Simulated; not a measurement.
# SnYbNi2, PBE: a self-consistent calculation at fixed positions

Program: an electronic-structure code (development build), plane waves with its own PAW datasets. The cell matches entry 1522917 of the Crystallography Open Database, at 1.015 times its volume per atom.

## Input

Lengths are in Å, energies in eV and positions fractional. Keys for the starting density, mixing and convergence are left out.

```yaml
crystal:
  lattice:
    - [0.0, 3.193533, 3.193533]
    - [3.193533, 0.0, 3.193533]
    - [3.193533, 3.193533, 0.0]
  atoms:
    - { symbol: Sn, position: [0.0, 0.0, 0.0] }
    - { symbol: Yb, position: [0.5, 0.5, 0.5] }
    - { symbol: Ni, position: [0.25, 0.25, 0.25] }
    - { symbol: Ni, position: [0.75, 0.75, 0.75] }
kpoints:
  mp_grid: { grid: [5, 5, 5], shift: [0.0, 0.0, 0.0] }
magnetization:
  spin_polarized: false
scf:
  occupations: { method: fermi_dirac }
  lower_state_search: "off"
hamiltonian:
  pseudopotentials: { kind: paw }
  xc: pbe
basis:
  ecutwfc: 420
```

## Result

- Free energy: -31500.0145 eV per cell, -7875.0036 eV per atom (its zero depends on the PAW datasets)
- Energy extrapolated to zero smearing: -31499.9060 eV per cell
- Valence electrons: 74
- k-points at the start of the run: 10
- Spin: not polarised

Electrons near each atom are the smooth valence density's integral over a sphere (radii in Å: Sn 1.40, Yb 1.40, Ni 1.38). The spheres may overlap, only waves up to 11 Å⁻¹ are summed, and the values aren't ionic charges.

| Atom | Electrons |
|---|---|
| Sn 1 | 12.42 |
| Yb 2 | 22.30 |
| Ni 3 | 17.65 |
| Ni 4 | 17.65 |

Long-wave Fourier components of the smooth valence density, as its integral over the cell times exp(-iG·r), in electrons:

| h k l | d, Å | Re | Im |
|---|---|---|---|
| 0 0 1 | 3.688 | -8.77 | 0.00 |
| 0 1 0 | 3.688 | -8.77 | 0.00 |
| 1 0 0 | 3.688 | -8.77 | 0.00 |
| 1 1 1 | 3.688 | -8.77 | 0.00 |
| 0 1 1 | 3.193 | -2.47 | 0.00 |
| 1 0 1 | 3.193 | -2.47 | 0.00 |
| 1 1 0 | 3.193 | -2.47 | 0.00 |
| 0 1 -1 | 2.258 | 42.4 | 0.00 |
| 1 0 -1 | 2.258 | 42.4 | 0.00 |
| 1 1 2 | 2.258 | 42.4 | 0.00 |
| 1 2 1 | 2.258 | 42.4 | 0.00 |
| 1 -1 0 | 2.258 | 42.4 | 0.00 |
| 2 1 1 | 2.258 | 42.4 | 0.00 |
| 1 1 -1 | 1.926 | -6.43 | 0.00 |

This state isn't known to be the ground state.
